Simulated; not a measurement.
# Os4Eu2, BLYP: a self-consistent calculation at fixed positions

Program: an electronic-structure code (development build), plane waves with its own PAW datasets. The cell is a known structure type with other elements put in, then strained and with its atoms displaced. It was generated, and needn't be a real material.

## Input

Lengths are in Å, energies in eV and positions fractional. Keys for the starting density, mixing and convergence are left out.

```yaml
crystal:
  lattice:
    - [0.291865, 3.600665, 3.650594]
    - [3.973105, 0.090084, 3.852376]
    - [3.860458, 3.689799, 0.202731]
  atoms:
    - { symbol: Os, position: [0.624434, 0.622327, 0.630584] }
    - { symbol: Os, position: [0.111151, 0.625066, 0.616195] }
    - { symbol: Os, position: [0.619408, 0.622657, 0.141467] }
    - { symbol: Os, position: [0.631772, 0.126995, 0.62246] }
    - { symbol: Eu, position: [0.019677, 0.986414, 0.98464] }
    - { symbol: Eu, position: [0.251253, 0.255788, 0.238087] }
kpoints:
  mp_grid: { grid: [5, 4, 4], shift: [0.5, 0.5, 0.5] }
magnetization:
  spin_polarized: false
scf:
  occupations: { method: fermi_dirac }
  lower_state_search: "off"
hamiltonian:
  pseudopotentials: { kind: paw }
  xc: blyp
basis:
  ecutwfc: 420
```

## Result

- Free energy: -63199.8131 eV per cell, -10533.3022 eV per atom (its zero depends on the PAW datasets)
- Energy extrapolated to zero smearing: -63199.3009 eV per cell
- Valence electrons: 98
- k-points at the start of the run: 40
- Spin: not polarised

Electrons near each atom are the smooth valence density's integral over a sphere (radii in Å: Os 1.40, Eu 1.40). The spheres may overlap, only waves up to 11 Å⁻¹ are summed, and the values aren't ionic charges.

| Atom | Electrons |
|---|---|
| Os 1 | 15.26 |
| Os 2 | 15.43 |
| Os 3 | 15.37 |
| Os 4 | 15.29 |
| Eu 5 | 15.15 |
| Eu 6 | 15.14 |

Long-wave Fourier components of the smooth valence density, as its integral over the cell times exp(-iG·r), in electrons:

| h k l | d, Å | Re | Im |
|---|---|---|---|
| 1 1 1 | 4.456 | -4.27 | -4.20 |
| 0 1 0 | 4.315 | -5.31 | 5.14 |
| 0 0 1 | 4.150 | -4.66 | 4.44 |
| 1 0 0 | 4.017 | -3.74 | 3.54 |
| 0 1 1 | 3.751 | 1.17 | 1.62 |
| 1 1 0 | 3.634 | 0.43 | -0.01 |
| 1 0 1 | 3.597 | -1.39 | -1.25 |
| 1 2 1 | 2.764 | 17.5 | 2.51 |
| 1 1 2 | 2.662 | 16.7 | 5.28 |
| 0 1 -1 | 2.561 | 16.2 | -1.73 |
| 2 1 1 | 2.552 | 16.3 | -2.74 |
| 1 -1 0 | 2.535 | 15.9 | -1.85 |
| 1 0 -1 | 2.479 | 15.4 | -3.79 |
| 1 2 2 | 2.351 | 15.3 | -17.1 |

This state isn't known to be the ground state.
